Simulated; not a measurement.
# Eu2Ge2K2Se8, PBE: a self-consistent calculation at fixed positions

Program: an electronic-structure code (development build), plane waves with its own PAW datasets. The cell is a known structure type with other elements put in, then strained and with its atoms displaced. It was generated, and needn't be a real material.

## Input

Lengths are in Å, energies in eV and positions fractional. Keys for the starting density, mixing and convergence are left out.

```yaml
crystal:
  lattice:
    - [6.802046, 0.196712, 0.084654]
    - [0.200912, 6.809562, -0.119288]
    - [-2.641365, -0.226423, 8.067959]
  atoms:
    - { symbol: Eu, position: [0.267866, 0.943769, 0.937391] }
    - { symbol: Eu, position: [0.724239, 0.462476, 0.072329] }
    - { symbol: Ge, position: [0.707092, 0.984857, 0.817889] }
    - { symbol: Ge, position: [0.285513, 0.500231, 0.177125] }
    - { symbol: K, position: [0.210578, 0.948731, 0.433918] }
    - { symbol: K, position: [0.740524, 0.479253, 0.569091] }
    - { symbol: Se, position: [0.465123, 0.257581, 0.749176] }
    - { symbol: Se, position: [0.503517, 0.758868, 0.25151] }
    - { symbol: Se, position: [0.502834, 0.223138, 0.221205] }
    - { symbol: Se, position: [0.51368, 0.728481, 0.797003] }
    - { symbol: Se, position: [0.918924, 0.972595, 0.671323] }
    - { symbol: Se, position: [0.084928, 0.519445, 0.368171] }
    - { symbol: Se, position: [0.107609, 0.562844, 0.947087] }
    - { symbol: Se, position: [0.952635, 0.070451, 0.061959] }
kpoints:
  mp_grid: { grid: [3, 3, 3], shift: [0.0, 0.0, 0.5] }
magnetization:
  spin_polarized: false
scf:
  occupations: { method: fermi_dirac }
  lower_state_search: "off"
hamiltonian:
  pseudopotentials: { kind: paw }
  xc: pbe
basis:
  ecutwfc: 420
```

## Result

- Free energy: -72950.2762 eV per cell, -5210.7340 eV per atom (its zero depends on the PAW datasets)
- Energy extrapolated to zero smearing: -72949.4549 eV per cell
- Valence electrons: 208
- k-points at the start of the run: 14
- Spin: not polarised

Electrons near each atom are the smooth valence density's integral over a sphere (radii in Å: Eu 1.40, Ge 1.40, K 1.40, Se 1.40). The spheres may overlap, only waves up to 11 Å⁻¹ are summed, and the values aren't ionic charges.

| Atom | Electrons |
|---|---|
| Eu 1 | 14.86 |
| Eu 2 | 14.71 |
| Ge 3 | 13.55 |
| Ge 4 | 13.72 |
| K 5 | 7.87 |
| K 6 | 7.85 |
| Se 7 | 15.04 |
| Se 8 | 15.15 |
| Se 9 | 15.14 |
| Se 10 | 15.29 |
| Se 11 | 15.28 |
| Se 12 | 15.06 |
| Se 13 | 15.45 |
| Se 14 | 15.18 |

Long-wave Fourier components of the smooth valence density, as its integral over the cell times exp(-iG·r), in electrons:

| h k l | d, Å | Re | Im |
|---|---|---|---|
| 0 0 1 | 8.096 | 42.1 | 0.36 |
| 0 1 0 | 6.797 | -0.66 | 8.04 |
| 1 0 0 | 6.486 | -16.0 | -6.58 |
| 1 0 -1 | 6.010 | 15.8 | -3.63 |
| 0 1 -1 | 5.303 | 8.63 | -35.1 |
| 0 1 1 | 5.114 | -4.52 | 33.7 |
| 1 1 0 | 4.801 | 13.6 | 11.8 |
| 1 1 -1 | 4.664 | 17.1 | -6.53 |
| 1 -1 0 | 4.591 | -6.21 | 8.01 |
| 1 0 1 | 4.456 | -23.7 | -3.22 |
| 1 -1 -1 | 4.357 | -6.93 | -8.05 |
| 0 0 2 | 4.048 | -27.0 | 2.21 |
| 1 0 -2 | 4.012 | 30.1 | -5.11 |
| 1 1 1 | 3.744 | 3.87 | 0.43 |

This state isn't known to be the ground state.
